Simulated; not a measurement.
# Rh3BY, HSE06: a self-consistent calculation at fixed positions

Program: an electronic-structure code (development build), plane waves with its own PAW datasets. The cell is a known structure type with other elements put in, then strained and with its atoms displaced. It was generated, and needn't be a real material.

## Input

Lengths are in Å, energies in eV and positions fractional. Keys for the starting density, mixing and convergence are left out.

```yaml
crystal:
  lattice:
    - [4.193082, 0.053264, 0.053712]
    - [0.053264, 4.184806, 0.001309]
    - [0.053712, 0.001309, 4.102049]
  atoms:
    - { symbol: Rh, position: [0.00139, 0.514161, 0.481729], spin: 1.0 }
    - { symbol: Rh, position: [0.508932, 0.971206, 0.495526], spin: 1.0 }
    - { symbol: Rh, position: [0.502712, 0.511627, 0.995753], spin: 1.0 }
    - { symbol: B, position: [0.495236, 0.483134, 0.462151] }
    - { symbol: "Y", position: [0.989255, 0.991735, 0.974838] }
kpoints:
  mp_grid: { grid: [3, 3, 3], shift: [0, 0, 0] }
magnetization:
  spin_polarized: true
scf:
  occupations: { method: fermi_dirac }
hamiltonian:
  pseudopotentials: { kind: paw }
  xc: hse06
basis:
  ecutwfc: 420
```

## Result

The hybrid ran on the mesh above. Its free energy and density were then corrected to a 4×4×5 mesh, by adding the change that a PBE run showed between the two meshes.

- Free energy: -23225.8229 eV per cell, -4645.1646 eV per atom (its zero depends on the PAW datasets)
- Valence electrons: 65
- k-points at the start of the run: 14
- Spin: collinear
- Total spin moment of the cell: about 0.0 μB

Electrons near each atom are the smooth valence density's integral over a sphere (radii in Å: Rh 1.40, B 1.15, Y 1.40). The spheres may overlap, only waves up to 11 Å⁻¹ are summed, and the values aren't ionic charges. The spin moments are the program's own, from other spheres that don't overlap.

| Atom | Electrons | Spin moment, μB |
|---|---|---|
| Rh 1 | 16.55 | 0.02 |
| Rh 2 | 16.56 | 0.02 |
| Rh 3 | 16.63 | 0.01 |
| B 4 | 3.53 | 0.00 |
| Y 5 | 8.96 | 0.00 |

Long-wave Fourier components of the smooth valence density, as its integral over the cell times exp(-iG·r), in electrons:

| h k l | d, Å | Re | Im |
|---|---|---|---|
| 1 0 0 | 4.191 | -8.08 | 1.29 |
| 0 1 0 | 4.184 | -8.20 | 4.74 |
| 0 0 1 | 4.101 | -7.96 | -0.89 |
| 1 1 0 | 2.999 | -4.16 | -0.43 |
| 1 0 1 | 2.970 | -4.33 | 0.02 |
| 0 1 1 | 2.929 | -4.13 | 0.10 |
| 0 1 -1 | 2.929 | -4.26 | -3.43 |
| 1 -1 0 | 2.924 | -3.88 | 2.20 |
| 1 0 -1 | 2.894 | -4.18 | 0.12 |
| 1 1 1 | 2.443 | 29.0 | 1.65 |
| 1 -1 1 | 2.401 | 28.2 | 1.05 |
| 1 1 -1 | 2.400 | 28.3 | -1.99 |
| 1 -1 -1 | 2.361 | 27.7 | -2.51 |
| 2 0 0 | 2.095 | 25.0 | -0.71 |

This state isn't known to be the ground state.
